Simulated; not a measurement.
# Ni2Se2Tl, r2SCAN: a self-consistent calculation at fixed positions

Program: an electronic-structure code (development build), plane waves with its own PAW datasets. The cell is strained, with displaced atoms. It was generated, and needn't be a real material.

## Input

Lengths are in Å, energies in eV and positions fractional. Keys for the starting density, mixing and convergence are left out.

```yaml
crystal:
  lattice:
    - [0.017433, 3.949204, 0.0005]
    - [3.920883, 0.017433, -0.013433]
    - [1.992456, 1.982452, -6.931004]
  atoms:
    - { symbol: Ni, position: [0.749486, 0.192143, 0.517284] }
    - { symbol: Ni, position: [0.323929, 0.745054, 0.51274] }
    - { symbol: Se, position: [0.368131, 0.368787, 0.30214] }
    - { symbol: Se, position: [0.602699, 0.680794, 0.711281] }
    - { symbol: Tl, position: [0.95226, 0.97584, 0.011381] }
kpoints:
  mp_grid: { grid: [5, 5, 3], shift: [0.5, 0.5, 0.0] }
magnetization:
  spin_polarized: false
scf:
  occupations: { method: cold, width: 0.0309 }
  lower_state_search: "off"
hamiltonian:
  pseudopotentials: { kind: paw }
  xc: r2scan
basis:
  ecutwfc: 500
```

## Result

- Free energy: -34105.7922 eV per cell, -6821.1584 eV per atom (its zero depends on the PAW datasets)
- Energy extrapolated to zero smearing: -34105.7920 eV per cell
- Valence electrons: 81
- k-points at the start of the run: 38
- Spin: not polarised

Electrons near each atom are the smooth valence density's integral over a sphere (radii in Å: Ni 1.38, Se 1.40, Tl 1.40). The spheres may overlap, only waves up to 11 Å⁻¹ are summed, and the values aren't ionic charges.

| Atom | Electrons |
|---|---|
| Ni 1 | 17.83 |
| Ni 2 | 17.97 |
| Se 3 | 15.09 |
| Se 4 | 15.51 |
| Tl 5 | 11.13 |

Long-wave Fourier components of the smooth valence density, as the integral over the cell of the density times exp(-iG·r), in electrons:

| h k l | d, Å | Re | Im |
|---|---|---|---|
| 0 0 1 | 6.924 | -30.8 | 2.73 |
| 1 0 0 | 3.798 | -16.9 | 2.42 |
| 1 0 1 | 3.797 | 3.72 | -0.69 |
| 0 1 1 | 3.779 | -11.6 | 3.31 |
| 0 1 0 | 3.766 | -0.35 | 4.37 |
| 0 0 2 | 3.462 | 16.4 | -4.91 |
| 1 0 -1 | 3.001 | 31.5 | 4.06 |
| 1 0 2 | 3.000 | 23.1 | 3.54 |
| 0 1 2 | 2.998 | 30.0 | -4.64 |
| 0 1 -1 | 2.978 | 22.4 | -2.26 |
| 1 1 1 | 2.795 | 2.25 | 3.28 |
| 1 -1 0 | 2.770 | 1.93 | 16.7 |
| 1 1 2 | 2.596 | 20.5 | -2.22 |
| 1 1 0 | 2.587 | 25.6 | 1.96 |

This state isn't known to be the ground state. Spin polarisation was switched off, and a magnetic state may lie much lower.
